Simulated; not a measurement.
# Y2Ca3, PBE: a self-consistent calculation at fixed positions

Program: an electronic-structure code (development build), plane waves with its own PAW datasets. The cell is a crystal's, with a point defect. It was generated, and needn't be a real material.

## Input

Lengths are in Å, energies in eV and positions fractional. Keys for the starting density, mixing and convergence are left out.

```yaml
crystal:
  lattice:
    - [-0.007488, 4.515329, 0.037864]
    - [4.668963, -0.007488, 0.038137]
    - [2.2641, 2.18776, -8.073091]
  atoms:
    - { symbol: "Y", position: [0.148723, 0.171809, 0.706787] }
    - { symbol: Ca, position: [0.642103, 0.598746, 0.66536] }
    - { symbol: Ca, position: [0.456508, 0.333169, 0.337082] }
    - { symbol: Ca, position: [0.983, 0.519657, 0.023051] }
    - { symbol: "Y", position: [0.883335, 0.837057, 0.294966] }
kpoints:
  mp_grid: { grid: [4, 4, 3], shift: [0.5, 0.5, 0.0] }
magnetization:
  spin_polarized: false
scf:
  occupations: { method: fermi_dirac }
  lower_state_search: "off"
hamiltonian:
  pseudopotentials: { kind: paw }
  xc: pbe
basis:
  ecutwfc: 420
```

## Result

- Free energy: -13143.1437 eV per cell, -2628.6287 eV per atom (its zero depends on the PAW datasets)
- Energy extrapolated to zero smearing: -13143.0262 eV per cell
- Valence electrons: 52
- k-points at the start of the run: 24
- Spin: not polarised

Electrons near each atom are the smooth valence density's integral over a sphere (radii in Å: Y 1.40, Ca 1.40). The spheres may overlap, only waves up to 11 Å⁻¹ are summed, and the values aren't ionic charges.

| Atom | Electrons |
|---|---|
| Y 1 | 8.90 |
| Ca 2 | 8.58 |
| Ca 3 | 8.62 |
| Ca 4 | 8.51 |
| Y 5 | 8.96 |

Long-wave Fourier components of the smooth valence density, as its integral over the cell times exp(-iG·r), in electrons:

| h k l | d, Å | Re | Im |
|---|---|---|---|
| 0 0 1 | 8.109 | -5.69 | -1.22 |
| 0 1 0 | 4.506 | -9.43 | -1.39 |
| 0 1 1 | 4.467 | -0.66 | 0.73 |
| 1 0 0 | 4.368 | 5.48 | 3.47 |
| 1 0 1 | 4.331 | 14.3 | -0.92 |
| 0 0 2 | 4.055 | -11.6 | -1.74 |
| 0 1 -1 | 3.562 | -5.98 | 2.83 |
| 0 1 2 | 3.505 | -4.29 | 5.24 |
| 1 0 -1 | 3.494 | 5.89 | -0.71 |
| 1 0 2 | 3.437 | 4.83 | -3.29 |
| 1 -1 0 | 3.251 | 14.9 | -7.78 |
| 1 1 1 | 3.240 | 13.9 | -1.47 |
| 1 1 0 | 3.033 | -7.17 | 0.37 |
| 1 -1 -1 | 3.018 | -8.61 | -0.41 |

This state isn't known to be the ground state.
